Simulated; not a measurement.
# PC2SnH9, PBE: a self-consistent calculation at fixed positions

Program: an electronic-structure code (development build), plane waves with its own PAW datasets. The system is an isolated atom, molecule or cluster in a periodic box.

## Input

Lengths are in Å, energies in eV and positions fractional. Keys for the starting density, mixing and convergence are left out.

```yaml
crystal:
  lattice:
    - [12.197117, 0.0, 0.0]
    - [0.0, 12.139959, 0.0]
    - [0.0, 0.0, 13.283824]
  atoms:
    - { symbol: P, position: [0.667990253, 0.482208504, 0.36101265] }
    - { symbol: C, position: [0.591087586, 0.408926617, 0.459874151] }
    - { symbol: Sn, position: [0.441891922, 0.501311579, 0.492446091] }
    - { symbol: C, position: [0.468969127, 0.599565109, 0.6455536] }
    - { symbol: H, position: [0.66787613, 0.578430794, 0.404322627] }
    - { symbol: H, position: [0.579480173, 0.488561442, 0.304849104] }
    - { symbol: H, position: [0.564471542, 0.333572949, 0.44051522] }
    - { symbol: H, position: [0.638703295, 0.405470048, 0.536032103] }
    - { symbol: H, position: [0.430050549, 0.594263094, 0.409872832] }
    - { symbol: H, position: [0.332009747, 0.433590572, 0.517590522] }
    - { symbol: H, position: [0.506523256, 0.546812604, 0.695150896] }
    - { symbol: H, position: [0.519930913, 0.666427051, 0.616598671] }
    - { symbol: H, position: [0.402645305, 0.612709985, 0.667698137] }
kpoints:
  mp_grid: { grid: [1, 1, 1], shift: [0.0, 0.0, 0.0] }
magnetization:
  spin_polarized: false
scf:
  occupations: { method: cold, width: 0.0664 }
  lower_state_search: "off"
hamiltonian:
  pseudopotentials: { kind: paw }
  xc: pbe
basis:
  ecutwfc: 420
```

## Result

- Free energy: -7421.6444 eV per cell, -570.8957 eV per atom (its zero depends on the PAW datasets)
- Energy extrapolated to zero smearing: -7421.6444 eV per cell
- Valence electrons: 36
- k-points at the start of the run: 1
- Spin: not polarised

Electrons near each atom are the smooth valence density's integral over a sphere (radii in Å: P 1.39, C 1.06, Sn 1.40, H 0.66). The spheres may overlap, only waves up to 11 Å⁻¹ are summed, and the values aren't ionic charges.

| Atom | Electrons |
|---|---|
| P 1 | 5.38 |
| C 2 | 4.34 |
| Sn 3 | 12.68 |
| C 4 | 4.64 |
| H 5 | 0.84 |
| H 6 | 0.83 |
| H 7 | 0.99 |
| H 8 | 0.78 |
| H 9 | 0.73 |
| H 10 | 0.71 |
| H 11 | 0.95 |
| H 12 | 0.86 |
| H 13 | 1.20 |

Long-wave Fourier components of the smooth valence density, as its integral over the cell times exp(-iG·r), in electrons:

| h k l | d, Å | Re | Im |
|---|---|---|---|
| 0 0 1 | 13.284 | -29.0 | -1.78 |
| 1 0 0 | 12.197 | -28.8 | 1.43 |
| 0 1 0 | 12.140 | -31.5 | 0.69 |
| 1 0 1 | 8.984 | 28.5 | -0.45 |
| 1 0 -1 | 8.984 | 18.5 | 0.63 |
| 0 1 1 | 8.961 | 21.8 | 3.00 |
| 0 1 -1 | 8.961 | 29.2 | -1.59 |
| 1 1 0 | 8.604 | 27.6 | -2.27 |
| 1 -1 0 | 8.604 | 22.6 | 0.47 |
| 1 1 1 | 7.222 | -23.7 | -0.83 |
| 1 1 -1 | 7.222 | -21.5 | -0.41 |
| 1 -1 1 | 7.222 | -26.5 | -0.56 |
| 1 -1 -1 | 7.222 | -11.0 | -0.50 |
| 0 0 2 | 6.642 | 15.0 | 3.42 |

This state isn't known to be the ground state.
